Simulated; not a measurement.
# Na2Ge2Al2, a composed functional: a self-consistent calculation at fixed positions

Program: an electronic-structure code (development build), plane waves with its own PAW datasets. The cell matches entry 7221266 of the Crystallography Open Database, at 0.991 times its volume per atom.

## Input

Lengths are in Å, energies in eV and positions fractional. Keys for the starting density, mixing and convergence are left out.

```yaml
crystal:
  lattice:
    - [4.150777, 0.0, 0.0]
    - [0.0, 4.150777, 0.0]
    - [0.0, 0.0, 7.403415]
  atoms:
    - { symbol: Na, position: [0.25, 0.25, 0.618] }
    - { symbol: Na, position: [0.75, 0.75, 0.382] }
    - { symbol: Ge, position: [0.25, 0.25, 0.217] }
    - { symbol: Ge, position: [0.75, 0.75, 0.783] }
    - { symbol: Al, position: [0.75, 0.25, 0.0] }
    - { symbol: Al, position: [0.25, 0.75, 0.0] }
kpoints:
  mp_grid: { grid: [4, 4, 3], shift: [0.0, 0.0, 0.0] }
magnetization:
  spin_polarized: false
scf:
  occupations: { method: fermi_dirac }
  lower_state_search: "off"
hamiltonian:
  pseudopotentials: { kind: paw }
  xc: { exchange: { rpbe: 0.85, b88: 0.15 }, correlation: pbe }
basis:
  ecutwfc: 420
```

## Result

- Free energy: -12662.4158 eV per cell, -2110.4026 eV per atom (its zero depends on the PAW datasets)
- Energy extrapolated to zero smearing: -12662.3873 eV per cell
- Valence electrons: 52
- k-points at the start of the run: 12
- Spin: not polarised

Electrons near each atom are the smooth valence density's integral over a sphere (radii in Å: Na 1.40, Ge 1.40, Al 1.40). The spheres may overlap, only waves up to 11 Å⁻¹ are summed, and the values aren't ionic charges.

| Atom | Electrons |
|---|---|
| Na 1 | 8.28 |
| Na 2 | 8.28 |
| Ge 3 | 13.04 |
| Ge 4 | 13.04 |
| Al 5 | 2.14 |
| Al 6 | 2.14 |

Long-wave Fourier components of the smooth valence density, as its integral over the cell times exp(-iG·r), in electrons:

| h k l | d, Å | Re | Im |
|---|---|---|---|
| 0 0 1 | 7.403 | -2.32 | 0.00 |
| 0 0 2 | 3.702 | -16.7 | 0.00 |
| 0 1 1 | 3.621 | -11.5 | 0.00 |
| 0 1 -1 | 3.621 | 11.5 | 0.00 |
| 1 0 1 | 3.621 | -11.5 | 0.00 |
| 1 0 -1 | 3.621 | 11.5 | 0.00 |
| 1 1 0 | 2.935 | -31.5 | 0.00 |
| 1 -1 0 | 2.935 | 31.5 | 0.00 |
| 0 1 2 | 2.763 | -20.2 | 0.00 |
| 0 1 -2 | 2.763 | 20.2 | 0.00 |
| 1 0 2 | 2.763 | -20.2 | 0.00 |
| 1 0 -2 | 2.763 | 20.2 | 0.00 |
| 1 1 1 | 2.728 | 6.25 | 0.00 |
| 1 1 -1 | 2.728 | 6.25 | 0.00 |

This state isn't known to be the ground state.
